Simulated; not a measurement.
# Ba2CuWO6, a composed functional: a self-consistent calculation at fixed positions

Program: an electronic-structure code (development build), plane waves with its own PAW datasets. The cell is strained, with displaced atoms. It was generated, and needn't be a real material.

## Input

Lengths are in Å, energies in eV and positions fractional. Keys for the starting density, mixing and convergence are left out.

```yaml
crystal:
  lattice:
    - [-0.052417, 5.655139, -0.070416]
    - [5.525856, -0.052417, -0.088658]
    - [2.805524, 2.856008, -4.36061]
  atoms:
    - { symbol: Ba, position: [0.760603, 0.25235, 0.495171] }
    - { symbol: Ba, position: [0.252072, 0.740215, 0.501361] }
    - { symbol: Cu, position: [0.007516, 0.003847, 0.999938] }
    - { symbol: W, position: [0.505234, 0.495376, 0.998781] }
    - { symbol: O, position: [0.237914, 0.271576, 0.000349] }
    - { symbol: O, position: [0.2673, 0.749265, 0.007037] }
    - { symbol: O, position: [0.752911, 0.722655, 0.004544] }
    - { symbol: O, position: [0.734111, 0.237896, 0.995339] }
    - { symbol: O, position: [0.272425, 0.279433, 0.45109] }
    - { symbol: O, position: [0.710916, 0.721163, 0.561997] }
kpoints:
  mp_grid: { grid: [4, 4, 4], shift: [0.5, 0.0, 0.0] }
magnetization:
  spin_polarized: false
scf:
  occupations: { method: fermi_dirac }
  lower_state_search: "off"
hamiltonian:
  pseudopotentials: { kind: paw }
  xc: { exchange: r2scan, correlation: pbesol }
basis:
  ecutwfc: 500
```

## Result

- Free energy: -32423.8200 eV per cell, -3242.3820 eV per atom (its zero depends on the PAW datasets)
- Energy extrapolated to zero smearing: -32423.7750 eV per cell
- Valence electrons: 89
- k-points at the start of the run: 32
- Spin: not polarised

Electrons near each atom are the smooth valence density's integral over a sphere (radii in Å: Ba 1.40, Cu 1.40, W 1.40, O 0.95). The spheres may overlap, only waves up to 11 Å⁻¹ are summed, and the values aren't ionic charges.

| Atom | Electrons |
|---|---|
| Ba 1 | 7.39 |
| Ba 2 | 7.40 |
| Cu 3 | 18.63 |
| W 4 | 13.50 |
| O 5 | 5.79 |
| O 6 | 5.76 |
| O 7 | 5.79 |
| O 8 | 5.77 |
| O 9 | 5.78 |
| O 10 | 5.81 |

Long-wave Fourier components of the smooth valence density, as its integral over the cell times exp(-iG·r), in electrons:

| h k l | d, Å | Re | Im |
|---|---|---|---|
| 1 0 1 | 4.773 | 3.83 | -0.52 |
| 0 1 1 | 4.710 | 4.24 | -0.62 |
| 1 0 0 | 4.662 | 4.17 | -0.60 |
| 0 1 0 | 4.573 | 2.90 | -0.72 |
| 0 0 1 | 4.278 | 25.9 | 0.12 |
| 1 -1 0 | 3.989 | 24.9 | 0.87 |
| 1 1 1 | 3.913 | 24.9 | -0.99 |
| 1 1 2 | 2.948 | 19.1 | -0.60 |
| 1 -1 -1 | 2.925 | 19.1 | -1.54 |
| 1 -1 1 | 2.910 | 18.9 | -0.72 |
| 1 1 0 | 2.830 | 18.6 | -1.65 |
| 2 0 1 | 2.826 | 18.3 | -1.81 |
| 0 2 1 | 2.761 | 18.1 | -1.10 |
| 1 0 2 | 2.573 | 10.5 | -0.63 |

This state isn't known to be the ground state.
